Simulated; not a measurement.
# KCd4P3, PBE: a self-consistent calculation at fixed positions

Program: an electronic-structure code (development build), plane waves with its own PAW datasets. The cell is a known structure type with other elements put in, then strained and with its atoms displaced. It was generated, and needn't be a real material.

## Input

Lengths are in Å, energies in eV and positions fractional. Keys for the starting density, mixing and convergence are left out.

```yaml
crystal:
  lattice:
    - [4.216874, -0.045958, 0.053234]
    - [-2.148237, 3.668879, -0.127004]
    - [0.176479, -2.757098, 12.44015]
  atoms:
    - { symbol: K, position: [0.481859, 0.982744, 0.50498] }
    - { symbol: Cd, position: [0.312944, 0.635147, 0.910716] }
    - { symbol: Cd, position: [0.724062, 0.396908, 0.085227] }
    - { symbol: Cd, position: [0.112897, 0.198269, 0.263745] }
    - { symbol: Cd, position: [0.873302, 0.797008, 0.731875] }
    - { symbol: P, position: [0.236268, 0.46767, 0.703404] }
    - { symbol: P, position: [0.754166, 0.536485, 0.297199] }
    - { symbol: P, position: [0.994341, 0.992483, 0.003542] }
kpoints:
  mp_grid: { grid: [5, 5, 2], shift: [0.5, 0.5, 0.5] }
magnetization:
  spin_polarized: false
scf:
  occupations: { method: fermi_dirac }
  lower_state_search: "off"
hamiltonian:
  pseudopotentials: { kind: paw }
  xc: pbe
basis:
  ecutwfc: 420
```

## Result

- Free energy: -36823.5639 eV per cell, -4602.9455 eV per atom (its zero depends on the PAW datasets)
- Energy extrapolated to zero smearing: -36823.5618 eV per cell
- Valence electrons: 104
- k-points at the start of the run: 25
- Spin: not polarised

Electrons near each atom are the smooth valence density's integral over a sphere (radii in Å: K 1.40, Cd 1.40, P 1.39). The spheres may overlap, only waves up to 11 Å⁻¹ are summed, and the values aren't ionic charges.

| Atom | Electrons |
|---|---|
| K 1 | 7.83 |
| Cd 2 | 18.79 |
| Cd 3 | 18.80 |
| Cd 4 | 18.95 |
| Cd 5 | 18.96 |
| P 6 | 4.71 |
| P 7 | 4.66 |
| P 8 | 4.56 |

Long-wave Fourier components of the smooth valence density, as its integral over the cell times exp(-iG·r), in electrons:

| h k l | d, Å | Re | Im |
|---|---|---|---|
| 0 0 1 | 12.357 | 22.7 | 0.52 |
| 0 0 2 | 6.178 | -14.1 | -1.16 |
| 0 0 3 | 4.119 | 8.61 | 0.68 |
| 1 -1 0 | 3.647 | 10.2 | 0.94 |
| 1 -1 1 | 3.645 | -10.3 | 0.12 |
| 0 1 -1 | 3.643 | 16.6 | 0.32 |
| 1 0 0 | 3.596 | 10.6 | 1.34 |
| 1 0 -1 | 3.553 | -0.34 | 4.19 |
| 0 1 0 | 3.538 | -9.20 | 3.13 |
| 0 1 -2 | 3.453 | 6.00 | 0.33 |
| 1 -1 -1 | 3.367 | -2.28 | 0.10 |
| 1 -1 2 | 3.362 | -57.6 | -1.57 |
| 1 0 1 | 3.361 | -1.95 | -1.41 |
| 1 0 -2 | 3.258 | -52.6 | 2.85 |

This state isn't known to be the ground state.
